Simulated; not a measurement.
# RbCuO3, LDA +U with spin-orbit coupling: a self-consistent calculation at fixed positions

Program: an electronic-structure code (development build), plane waves with its own PAW datasets. The cell is a known structure type with other elements put in, then strained and with its atoms displaced. It was generated, and needn't be a real material.

## Input

Lengths are in Å, energies in eV and positions fractional. Keys for the starting density, mixing and convergence are left out.

```yaml
crystal:
  lattice:
    - [-3.90026, 0.037877, 0.057486]
    - [-0.014602, -2.88834, 2.860642]
    - [-0.069852, 2.942661, 2.914577]
  atoms:
    - { symbol: Rb, position: [0.020404, 0.017015, 0.98467] }
    - { symbol: Cu, position: [0.516021, 0.544905, 0.51629], spin: 1, spin_axis: [-0.99984, 0.00971, 0.01474] }
    - { symbol: O, position: [0.014866, 0.460009, 0.479825] }
    - { symbol: O, position: [0.544689, 0.976852, 0.509486] }
    - { symbol: O, position: [0.499022, 0.462734, 0.955186] }
kpoints:
  mp_grid: { grid: [5, 5, 4], shift: [0.0, 0.5, 0.0] }
magnetization:
  noncollinear: true
  spin_orbit: true
scf:
  occupations: { method: fermi_dirac, width: 0.0759 }
hamiltonian:
  pseudopotentials: { kind: paw_fr }
  xc: lda
  hubbard:
    projectors: all-electron-ortho-atomic
    sites: [{ species: Cu, l: d, u_eff: 4.47 }]
basis:
  ecutwfc: 420
```

## Result

- Free energy: -11384.9297 eV per cell, -2276.9859 eV per atom (its zero depends on the PAW datasets)
- Energy extrapolated to zero smearing: -11384.8803 eV per cell
- Valence electrons: 46
- k-points at the start of the run: 100
- Spin: spinor wavefunctions
- Total spin moment of the cell: about (-2.4, 0.0, 0.0) μB

Electrons near each atom are the smooth valence density's integral over a sphere (radii in Å: Rb 1.40, Cu 1.40, O 0.95). The spheres may overlap, only waves up to 11 Å⁻¹ are summed, and the values aren't ionic charges. The spin moments are the program's own, under a smooth weight round each atom that overlaps its neighbours', so an atom can show some of a neighbour's spin and they needn't add up to the total.

| Atom | Electrons | Spin moment (x, y, z), μB |
|---|---|---|
| Rb 1 | 7.54 | -0.02, 0.00, 0.00 |
| Cu 2 | 19.46 | -0.40, 0.00, 0.01 |
| O 3 | 5.39 | -0.63, 0.01, 0.01 |
| O 4 | 5.43 | -0.61, 0.01, 0.01 |
| O 5 | 5.38 | -0.74, 0.01, 0.01 |

Eigenvalues of the Hubbard occupation matrices (spin and orbital together):

- Cu 2 3d: 0.79 0.81 0.85 0.91 0.96 0.97 0.98 0.99 0.99 1.00

Long-wave Fourier components of the smooth valence density, as its integral over the cell times exp(-iG·r), in electrons:

| h k l | d, Å | Re | Im |
|---|---|---|---|
| 0 0 1 | 4.140 | -15.5 | 3.29 |
| 0 1 0 | 4.065 | -14.5 | 2.16 |
| 1 0 0 | 3.898 | -15.1 | 1.77 |
| 0 1 -1 | 2.915 | 13.6 | -3.50 |
| 1 0 1 | 2.888 | 13.5 | -5.76 |
| 0 1 1 | 2.886 | 13.1 | -6.26 |
| 1 1 0 | 2.824 | 12.5 | -5.24 |
| 1 -1 0 | 2.803 | 13.8 | 4.65 |
| 1 0 -1 | 2.791 | 13.6 | 0.33 |
| 1 -1 1 | 2.356 | 0.27 | -3.06 |
| 1 1 1 | 2.353 | 1.49 | 7.65 |
| 1 1 -1 | 2.314 | 0.92 | 2.33 |
| 1 -1 -1 | 2.288 | -0.08 | -8.32 |
| 0 0 2 | 2.070 | 21.9 | 0.05 |

This state isn't known to be the ground state.
